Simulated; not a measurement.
# SnLuRh, r2SCAN: a self-consistent calculation at fixed positions

Program: an electronic-structure code (development build), plane waves with its own PAW datasets. The cell is a known structure type with other elements put in, at an estimated volume. It was generated, and needn't be a real material.

## Input

Lengths are in Å, energies in eV and positions fractional. Keys for the starting density, mixing and convergence are left out.

```yaml
crystal:
  lattice:
    - [0.0, 3.186423, 3.186423]
    - [3.186423, 0.0, 3.186423]
    - [3.186423, 3.186423, 0.0]
  atoms:
    - { symbol: Sn, position: [0.0, 0.0, 0.0] }
    - { symbol: Lu, position: [0.5, 0.5, 0.5] }
    - { symbol: Rh, position: [0.25, 0.25, 0.25] }
kpoints:
  mp_grid: { grid: [5, 5, 5], shift: [0.0, 0.0, 0.0] }
magnetization:
  spin_polarized: false
scf:
  occupations: { method: fermi_dirac }
  lower_state_search: "off"
hamiltonian:
  pseudopotentials: { kind: paw }
  xc: r2scan
basis:
  ecutwfc: 500
```

## Result

- Free energy: -27200.0189 eV per cell, -9066.6730 eV per atom (its zero depends on the PAW datasets)
- Energy extrapolated to zero smearing: -27199.9643 eV per cell
- Valence electrons: 56
- k-points at the start of the run: 10
- Spin: not polarised

Electrons near each atom are the smooth valence density's integral over a sphere (radii in Å: Sn 1.40, Lu 1.40, Rh 1.40). The spheres may overlap, only waves up to 11 Å⁻¹ are summed, and the values aren't ionic charges.

| Atom | Electrons |
|---|---|
| Sn 1 | 12.43 |
| Lu 2 | 23.00 |
| Rh 3 | 16.54 |

Long-wave Fourier components of the smooth valence density, as the integral over the cell of the density times exp(-iG·r), in electrons:

| h k l | d, Å | Re | Im |
|---|---|---|---|
| 0 0 1 | 3.679 | -9.52 | -12.5 |
| 0 1 0 | 3.679 | -9.52 | -12.5 |
| 1 0 0 | 3.679 | -9.52 | -12.5 |
| 1 1 1 | 3.679 | -9.52 | 12.5 |
| 0 1 1 | 3.186 | 15.0 | 0.00 |
| 1 0 1 | 3.186 | 15.0 | 0.00 |
| 1 1 0 | 3.186 | 15.0 | 0.00 |
| 0 1 -1 | 2.253 | 28.0 | 0.00 |
| 1 0 -1 | 2.253 | 28.0 | 0.00 |
| 1 1 2 | 2.253 | 28.0 | 0.00 |
| 1 2 1 | 2.253 | 28.0 | 0.00 |
| 1 -1 0 | 2.253 | 28.0 | 0.00 |
| 2 1 1 | 2.253 | 28.0 | 0.00 |
| 0 1 2 | 1.921 | -7.14 | 6.16 |

This state isn't known to be the ground state.
